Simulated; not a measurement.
# SeF4, r2SCAN: a self-consistent calculation at fixed positions

Program: an electronic-structure code (development build), plane waves with its own PAW datasets. The system is an isolated atom, molecule or cluster in a periodic box.

## Input

Lengths are in Å, energies in eV and positions fractional. Keys for the starting density, mixing and convergence are left out.

```yaml
crystal:
  lattice:
    - [13.306244, 0.0, 0.0]
    - [0.0, 13.178162, 0.0]
    - [0.0, 0.0, 12.956119]
  atoms:
    - { symbol: Se, position: [0.49097403, 0.476367647, 0.515520574] }
    - { symbol: F, position: [0.392441647, 0.42444904, 0.596953067] }
    - { symbol: F, position: [0.458272719, 0.603744117, 0.476227755] }
    - { symbol: F, position: [0.507952309, 0.396255883, 0.403046933] }
    - { symbol: F, position: [0.607558353, 0.47712714, 0.591796055] }
kpoints:
  mp_grid: { grid: [1, 1, 1], shift: [0.0, 0.0, 0.0] }
magnetization:
  spin_polarized: false
scf:
  occupations: { method: fermi_dirac, width: 0.0148 }
  lower_state_search: "off"
hamiltonian:
  pseudopotentials: { kind: paw }
  xc: r2scan
basis:
  ecutwfc: 500
```

## Result

- Free energy: -8712.3136 eV per cell, -1742.4627 eV per atom (its zero depends on the PAW datasets)
- Energy extrapolated to zero smearing: -8712.3136 eV per cell
- Valence electrons: 44
- k-points at the start of the run: 1
- Spin: not polarised

Electrons near each atom are the smooth valence density's integral over a sphere (radii in Å: Se 1.40, F 0.96). The spheres may overlap, only waves up to 11 Å⁻¹ are summed, and the values aren't ionic charges.

| Atom | Electrons |
|---|---|
| Se 1 | 15.90 |
| F 2 | 6.69 |
| F 3 | 6.69 |
| F 4 | 6.69 |
| F 5 | 6.68 |

Long-wave Fourier components of the smooth valence density, as its integral over the cell times exp(-iG·r), in electrons:

| h k l | d, Å | Re | Im |
|---|---|---|---|
| 1 0 0 | 13.306 | -39.8 | -2.31 |
| 0 1 0 | 13.178 | -39.3 | -6.46 |
| 0 0 1 | 12.956 | -39.3 | 4.26 |
| 1 1 0 | 9.363 | 35.3 | 7.08 |
| 1 -1 0 | 9.363 | 35.6 | -4.03 |
| 1 0 1 | 9.283 | 35.9 | -0.27 |
| 1 0 -1 | 9.283 | 35.7 | 4.73 |
| 0 1 1 | 9.239 | 35.9 | 0.14 |
| 0 1 -1 | 9.239 | 34.4 | 9.59 |
| 1 1 1 | 7.589 | -32.1 | -3.70 |
| 1 1 -1 | 7.589 | -31.9 | -7.69 |
| 1 -1 1 | 7.589 | -31.6 | 6.81 |
| 1 -1 -1 | 7.589 | -32.3 | -1.53 |
| 2 0 0 | 6.653 | 29.4 | 4.28 |

This state isn't known to be the ground state.
